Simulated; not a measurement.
# PdLi2B2, r2SCAN: a self-consistent calculation at fixed positions

Program: an electronic-structure code (development build), plane waves with its own PAW datasets. The cell is a known structure type with other elements put in, at an estimated volume. It was generated, and needn't be a real material.

## Input

Lengths are in Å, energies in eV and positions fractional. Keys for the starting density, mixing and convergence are left out.

```yaml
crystal:
  lattice:
    - [0.0, 2.904841, 0.0]
    - [3.6518, 0.0, 0.0]
    - [1.8259, 1.45242, -4.566703]
  atoms:
    - { symbol: Pd, position: [0.0, 0.0, 0.0] }
    - { symbol: Li, position: [0.265, 0.265, 0.47] }
    - { symbol: Li, position: [0.735, 0.735, 0.53] }
    - { symbol: B, position: [0.643, 0.143, 0.714] }
    - { symbol: B, position: [0.357, 0.857, 0.286] }
kpoints:
  mp_grid: { grid: [6, 5, 4], shift: [0.0, 0.0, 0.0] }
magnetization:
  spin_polarized: false
scf:
  occupations: { method: tetrahedron }
  lower_state_search: "off"
hamiltonian:
  pseudopotentials: { kind: paw }
  xc: r2scan
basis:
  ecutwfc: 500
```

## Result

- Free energy: -7702.9286 eV per cell, -1540.5857 eV per atom (its zero depends on the PAW datasets)
- Valence electrons: 30
- k-points at the start of the run: 62
- Spin: not polarised

Electrons near each atom are the smooth valence density's integral over a sphere (radii in Å: Pd 1.40, Li 1.40, B 1.15). The spheres may overlap, only waves up to 11 Å⁻¹ are summed, and the values aren't ionic charges.

| Atom | Electrons |
|---|---|
| Pd 1 | 18.19 |
| Li 2 | 4.31 |
| Li 3 | 4.31 |
| B 4 | 3.16 |
| B 5 | 3.16 |

Long-wave Fourier components of the smooth valence density, as its integral over the cell times exp(-iG·r), in electrons:

| h k l | d, Å | Re | Im |
|---|---|---|---|
| 0 0 1 | 4.567 | 8.97 | 0.00 |
| 0 1 0 | 3.391 | 14.3 | 0.00 |
| 0 1 1 | 3.391 | 14.3 | 0.00 |
| 1 0 1 | 2.768 | 9.14 | 0.00 |
| 1 0 0 | 2.768 | 9.14 | 0.00 |
| 0 1 2 | 2.338 | 8.36 | 0.00 |
| 0 1 -1 | 2.338 | 8.37 | 0.00 |
| 0 0 2 | 2.283 | 10.7 | 0.00 |
| 1 1 1 | 2.273 | 10.5 | 0.00 |
| 1 -1 0 | 2.273 | 10.5 | 0.00 |
| 1 0 2 | 2.102 | 9.65 | 0.00 |
| 1 0 -1 | 2.102 | 9.65 | 0.00 |
| 1 1 0 | 2.035 | 4.87 | 0.00 |
| 1 1 2 | 2.035 | 4.87 | 0.00 |

This state isn't known to be the ground state.
